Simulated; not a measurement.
# PrAl2Si2, PBE: a self-consistent calculation at fixed positions

Program: an electronic-structure code (development build), plane waves with its own PAW datasets. The cell is a known structure type with other elements put in, then strained and with its atoms displaced. It was generated, and needn't be a real material.

## Input

Lengths are in Å, energies in eV and positions fractional. Keys for the starting density, mixing and convergence are left out.

```yaml
crystal:
  lattice:
    - [2.129218, 3.705267, -0.065496]
    - [-2.161773, 3.724063, -0.069987]
    - [0.00712, -0.124046, 7.136788]
  atoms:
    - { symbol: Pr, position: [0.967202, 0.980456, 0.037225], spin: 2.0 }
    - { symbol: Al, position: [0.345422, 0.349239, 0.62599], spin: 0.0 }
    - { symbol: Al, position: [0.639268, 0.669314, 0.368017], spin: 0.0 }
    - { symbol: Si, position: [0.321494, 0.315181, 0.235582], spin: 0.0 }
    - { symbol: Si, position: [0.632037, 0.676456, 0.703524], spin: 0.0 }
kpoints:
  mp_grid: { grid: [5, 5, 3], shift: [0.0, 0.5, 0.5] }
magnetization:
  spin_polarized: true
scf:
  occupations: { method: fermi_dirac, width: 0.0143 }
hamiltonian:
  pseudopotentials: { kind: paw }
  xc: pbe
basis:
  ecutwfc: 420
```

## Result

- Free energy: -9282.2242 eV per cell, -1856.4448 eV per atom (its zero depends on the PAW datasets)
- Energy extrapolated to zero smearing: -9282.2221 eV per cell
- Valence electrons: 27
- k-points at the start of the run: 38
- Spin: collinear
- Total spin moment of the cell: about 2.6 μB

Electrons near each atom are the smooth valence density's integral over a sphere (radii in Å: Pr 1.40, Al 1.40, Si 1.40). The spheres may overlap, only waves up to 11 Å⁻¹ are summed, and the values aren't ionic charges. The spin moments are the program's own, from other spheres that don't overlap.

| Atom | Electrons | Spin moment, μB |
|---|---|---|
| Pr 1 | 10.49 | 2.22 |
| Al 2 | 2.06 | 0.01 |
| Al 3 | 2.10 | 0.00 |
| Si 4 | 3.44 | 0.00 |
| Si 5 | 3.43 | -0.01 |

Long-wave Fourier components of the smooth valence density, as its integral over the cell times exp(-iG·r), in electrons:

| h k l | d, Å | Re | Im |
|---|---|---|---|
| 0 0 1 | 7.133 | 6.88 | -2.74 |
| 0 1 0 | 3.729 | 4.64 | 0.93 |
| 1 1 0 | 3.713 | 4.37 | 2.02 |
| 1 0 0 | 3.701 | 3.92 | 1.14 |
| 0 0 2 | 3.567 | 3.06 | -4.51 |
| 1 1 -1 | 3.342 | 4.39 | 3.52 |
| 0 1 -1 | 3.332 | 8.41 | 1.82 |
| 1 0 -1 | 3.307 | 8.05 | 2.58 |
| 0 1 1 | 3.279 | 5.24 | -1.35 |
| 1 0 1 | 3.264 | 5.61 | -0.84 |
| 1 1 1 | 3.246 | 7.90 | 1.50 |
| 1 1 -2 | 2.619 | 3.71 | 3.09 |
| 0 1 -2 | 2.603 | 4.35 | 2.37 |
| 1 0 -2 | 2.589 | 4.26 | 2.66 |

This state isn't known to be the ground state. An open f shell has many self-consistent states, and a run often ends in a higher one.
